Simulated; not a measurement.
# Se4Cu2O10, PBE: a self-consistent calculation at fixed positions

Program: an electronic-structure code (development build), plane waves with its own PAW datasets. The cell is strained, with displaced atoms. It was generated, and needn't be a real material.

## Input

Lengths are in Å, energies in eV and positions fractional. Keys for the starting density, mixing and convergence are left out.

```yaml
crystal:
  lattice:
    - [-0.051929, 4.689252, -0.015365]
    - [6.092915, -2.410669, 0.028165]
    - [2.902124, -0.008473, -7.429271]
  atoms:
    - { symbol: Se, position: [0.195996, 0.316124, 0.164879] }
    - { symbol: Se, position: [0.93108, 0.739831, 0.298332] }
    - { symbol: Se, position: [0.777914, 0.696827, 0.838157] }
    - { symbol: Se, position: [0.142955, 0.302363, 0.669847] }
    - { symbol: Cu, position: [0.474661, 0.998861, 0.521219] }
    - { symbol: Cu, position: [0.481527, 0.997163, 0.992439] }
    - { symbol: O, position: [0.891708, 0.006372, 0.22219] }
    - { symbol: O, position: [0.085952, 0.002033, 0.765916] }
    - { symbol: O, position: [0.413556, 0.280101, 0.323368] }
    - { symbol: O, position: [0.12987, 0.716457, 0.159115] }
    - { symbol: O, position: [0.616315, 0.73777, 0.660615] }
    - { symbol: O, position: [0.896216, 0.270691, 0.843234] }
    - { symbol: O, position: [0.389966, 0.252605, 0.011688] }
    - { symbol: O, position: [0.168253, 0.744714, 0.48545] }
    - { symbol: O, position: [0.555868, 0.725279, 0.975999] }
    - { symbol: O, position: [0.808149, 0.272549, 0.530888] }
kpoints:
  mp_grid: { grid: [4, 3, 3], shift: [0.5, 0.5, 0.0] }
magnetization:
  spin_polarized: false
scf:
  occupations: { method: fermi_dirac }
  lower_state_search: "off"
hamiltonian:
  pseudopotentials: { kind: paw }
  xc: pbe
basis:
  ecutwfc: 420
```

## Result

- Free energy: -40783.7672 eV per cell, -2548.9855 eV per atom (its zero depends on the PAW datasets)
- Energy extrapolated to zero smearing: -40783.6706 eV per cell
- Valence electrons: 162
- k-points at the start of the run: 18
- Spin: not polarised

Electrons near each atom are the smooth valence density's integral over a sphere (radii in Å: Se 1.40, Cu 1.40, O 0.95). The spheres may overlap, only waves up to 11 Å⁻¹ are summed, and the values aren't ionic charges.

| Atom | Electrons |
|---|---|
| Se 1 | 16.30 |
| Se 2 | 16.98 |
| Se 3 | 17.05 |
| Se 4 | 15.92 |
| Cu 5 | 18.87 |
| Cu 6 | 18.72 |
| O 7 | 5.79 |
| O 8 | 5.79 |
| O 9 | 5.78 |
| O 10 | 5.97 |
| O 11 | 5.87 |
| O 12 | 5.72 |
| O 13 | 5.72 |
| O 14 | 5.65 |
| O 15 | 5.87 |
| O 16 | 5.59 |

Long-wave Fourier components of the smooth valence density, as its integral over the cell times exp(-iG·r), in electrons:

| h k l | d, Å | Re | Im |
|---|---|---|---|
| 0 0 1 | 7.439 | 6.09 | 2.75 |
| 0 1 0 | 5.657 | 24.8 | 1.19 |
| 0 1 1 | 5.575 | 0.96 | 3.54 |
| 1 -1 0 | 4.367 | 2.97 | -1.89 |
| 1 0 0 | 4.297 | -3.18 | -8.84 |
| 1 -1 -1 | 4.006 | 28.2 | 1.89 |
| 1 0 1 | 3.975 | -21.1 | -5.38 |
| 0 1 -1 | 3.879 | -3.31 | -0.20 |
| 0 1 2 | 3.800 | 4.13 | -1.99 |
| 0 0 2 | 3.720 | 4.22 | -6.98 |
| 1 -1 1 | 3.564 | -0.49 | 3.72 |
| 1 0 -1 | 3.510 | 5.40 | 8.37 |
| 1 -2 -1 | 3.072 | -20.7 | 0.84 |
| 1 -1 -2 | 3.038 | -77.4 | -4.31 |

This state isn't known to be the ground state.
